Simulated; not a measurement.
# Cu4Sc4O8, PBE +U: a self-consistent calculation at fixed positions

Program: an electronic-structure code (development build), plane waves with its own PAW datasets. The cell matches entry 4000158 of the Crystallography Open Database, at 1.028 times its volume per atom.

## Input

Lengths are in Å, energies in eV and positions fractional. Keys for the starting density, mixing and convergence are left out.

```yaml
crystal:
  lattice:
    - [3.24605531, 0.0, 0.0]
    - [-3.24615624, 5.62251257, 0.0]
    - [0.0, 0.0, 11.51389807]
  atoms:
    - { symbol: Cu, position: [0.3333, 0.33335, 0.25] }
    - { symbol: Cu, position: [0.3333, 0.83335, 0.25] }
    - { symbol: Cu, position: [0.6666, 0.16665, 0.75] }
    - { symbol: Cu, position: [0.6666, 0.66665, 0.75] }
    - { symbol: Sc, position: [0.0, 0.0, 0.0] }
    - { symbol: Sc, position: [0.0, 0.5, 0.0] }
    - { symbol: Sc, position: [0.0, 0.0, 0.5] }
    - { symbol: Sc, position: [0.0, 0.5, 0.5] }
    - { symbol: O, position: [0.3333, 0.33335, 0.08943] }
    - { symbol: O, position: [0.3333, 0.83335, 0.08943] }
    - { symbol: O, position: [0.6666, 0.16665, 0.58943] }
    - { symbol: O, position: [0.6666, 0.66665, 0.58943] }
    - { symbol: O, position: [0.3333, 0.33335, 0.41057] }
    - { symbol: O, position: [0.3333, 0.83335, 0.41057] }
    - { symbol: O, position: [0.6667, 0.1667, 0.91057] }
    - { symbol: O, position: [0.6667, 0.6667, 0.91057] }
kpoints:
  mp_grid: { grid: [6, 3, 2], shift: [0.0, 0.0, 0.5] }
magnetization:
  spin_polarized: true
scf:
  occupations: { method: gaussian, width: 0.0255 }
hamiltonian:
  pseudopotentials: { kind: paw }
  xc: pbe
  hubbard:
    projectors: all-electron-ortho-atomic
    sites: [{ species: Cu, l: d, u_eff: 6.83 }]
total_charge: -1
basis:
  ecutwfc: 420
```

## Result

- Free energy: -39586.7034 eV per cell, -2474.1690 eV per atom (its zero depends on the PAW datasets)
- Energy extrapolated to zero smearing: -39586.7019 eV per cell
- Valence electrons: 169
- k-points at the start of the run: 18
- Spin: collinear, with every site's spin moment under 0.01 μB

Electrons near each atom are the smooth valence density's integral over a sphere (radii in Å: Cu 1.40, Sc 1.40, O 0.95). The spheres may overlap, only waves up to 11 Å⁻¹ are summed, and the values aren't ionic charges.

| Atom | Electrons |
|---|---|
| Cu 1 | 18.99 |
| Cu 2 | 18.99 |
| Cu 3 | 18.99 |
| Cu 4 | 18.99 |
| Sc 5 | 9.95 |
| Sc 6 | 9.95 |
| Sc 7 | 9.95 |
| Sc 8 | 9.95 |
| O 9 | 5.77 |
| O 10 | 5.77 |
| O 11 | 5.76 |
| O 12 | 5.76 |
| O 13 | 5.76 |
| O 14 | 5.76 |
| O 15 | 5.77 |
| O 16 | 5.77 |

Long-wave Fourier components of the smooth valence density, as its integral over the cell times exp(-iG·r), in electrons:

| h k l | d, Å | Re | Im |
|---|---|---|---|
| 0 0 2 | 5.757 | -14.3 | 0.00 |
| 0 0 4 | 2.878 | 60.1 | 0.00 |
| 0 2 0 | 2.811 | -21.8 | 0.00 |
| 1 -2 0 | 2.811 | -21.8 | -0.01 |
| 1 0 0 | 2.811 | -21.8 | -0.01 |
| 0 2 1 | 2.731 | 63.8 | 0.00 |
| 0 2 -1 | 2.731 | -63.9 | 0.00 |
| 1 -2 1 | 2.731 | 63.8 | 0.02 |
| 1 -2 -1 | 2.731 | -63.8 | -0.02 |
| 1 0 1 | 2.731 | -63.8 | -0.02 |
| 1 0 -1 | 2.731 | 63.8 | 0.02 |
| 0 2 2 | 2.526 | 41.4 | 0.00 |
| 0 2 -2 | 2.526 | 41.4 | 0.01 |
| 1 -2 2 | 2.526 | 41.4 | 0.01 |

This state isn't known to be the ground state.
